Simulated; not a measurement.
# O3ClK, HSE06: a self-consistent calculation at fixed positions

Program: an electronic-structure code (development build), plane waves with its own PAW datasets. The cell is strained, with displaced atoms. It was generated, and needn't be a real material.

## Input

Lengths are in Å, energies in eV and positions fractional. Keys for the starting density, mixing and convergence are left out.

```yaml
crystal:
  lattice:
    - [4.246033, -0.001833, 0.000395]
    - [0.353477, 4.230915, -0.001775]
    - [0.355554, 0.324754, 4.198817]
  atoms:
    - { symbol: O, position: [0.61717, 0.633461, 0.136608] }
    - { symbol: O, position: [0.137287, 0.577275, 0.589647] }
    - { symbol: O, position: [0.557212, 0.129458, 0.602535] }
    - { symbol: Cl, position: [0.480685, 0.513457, 0.469739] }
    - { symbol: K, position: [0.959026, 0.054856, 0.032362] }
kpoints:
  mp_grid: { grid: [3, 3, 3], shift: [0, 0, 0] }
magnetization:
  spin_polarized: false
scf:
  occupations: { method: cold, width: 0.0406 }
hamiltonian:
  pseudopotentials: { kind: paw }
  xc: hse06
basis:
  ecutwfc: 420
```

## Result

The hybrid ran on the mesh above. Its free energy and density were then corrected to a 4×4×4 mesh, by adding the change that a PBE run showed between the two meshes.

- Free energy: -4314.1285 eV per cell, -862.8257 eV per atom (its zero depends on the PAW datasets)
- Valence electrons: 34
- k-points at the start of the run: 14
- Spin: not polarised

Electrons near each atom are the smooth valence density's integral over a sphere (radii in Å: O 0.95, Cl 1.28, K 1.40). The spheres may overlap, only waves up to 11 Å⁻¹ are summed, and the values aren't ionic charges.

| Atom | Electrons |
|---|---|
| O 1 | 5.81 |
| O 2 | 5.83 |
| O 3 | 5.63 |
| Cl 4 | 8.06 |
| K 5 | 7.89 |

Long-wave Fourier components of the smooth valence density, as the integral over the cell of the density times exp(-iG·r), in electrons:

| h k l | d, Å | Re | Im |
|---|---|---|---|
| 1 0 0 | 4.219 | -3.62 | 2.58 |
| 0 1 0 | 4.219 | -2.88 | 0.74 |
| 0 0 1 | 4.199 | -3.36 | -0.04 |
| 1 1 0 | 3.104 | 5.72 | 3.57 |
| 1 0 1 | 3.099 | 10.3 | 6.26 |
| 0 1 1 | 3.097 | 10.0 | 2.52 |
| 1 -1 0 | 2.875 | 3.27 | 3.46 |
| 0 1 -1 | 2.868 | 3.25 | -0.47 |
| 1 0 -1 | 2.867 | 2.90 | 3.92 |
| 1 1 1 | 2.644 | -3.48 | -12.0 |
| 1 -1 1 | 2.373 | 10.1 | -5.37 |
| 1 -1 -1 | 2.372 | 7.96 | 9.61 |
| 1 1 -1 | 2.370 | 10.3 | -6.15 |
| 2 0 0 | 2.109 | 6.57 | -6.68 |

This state isn't known to be the ground state.
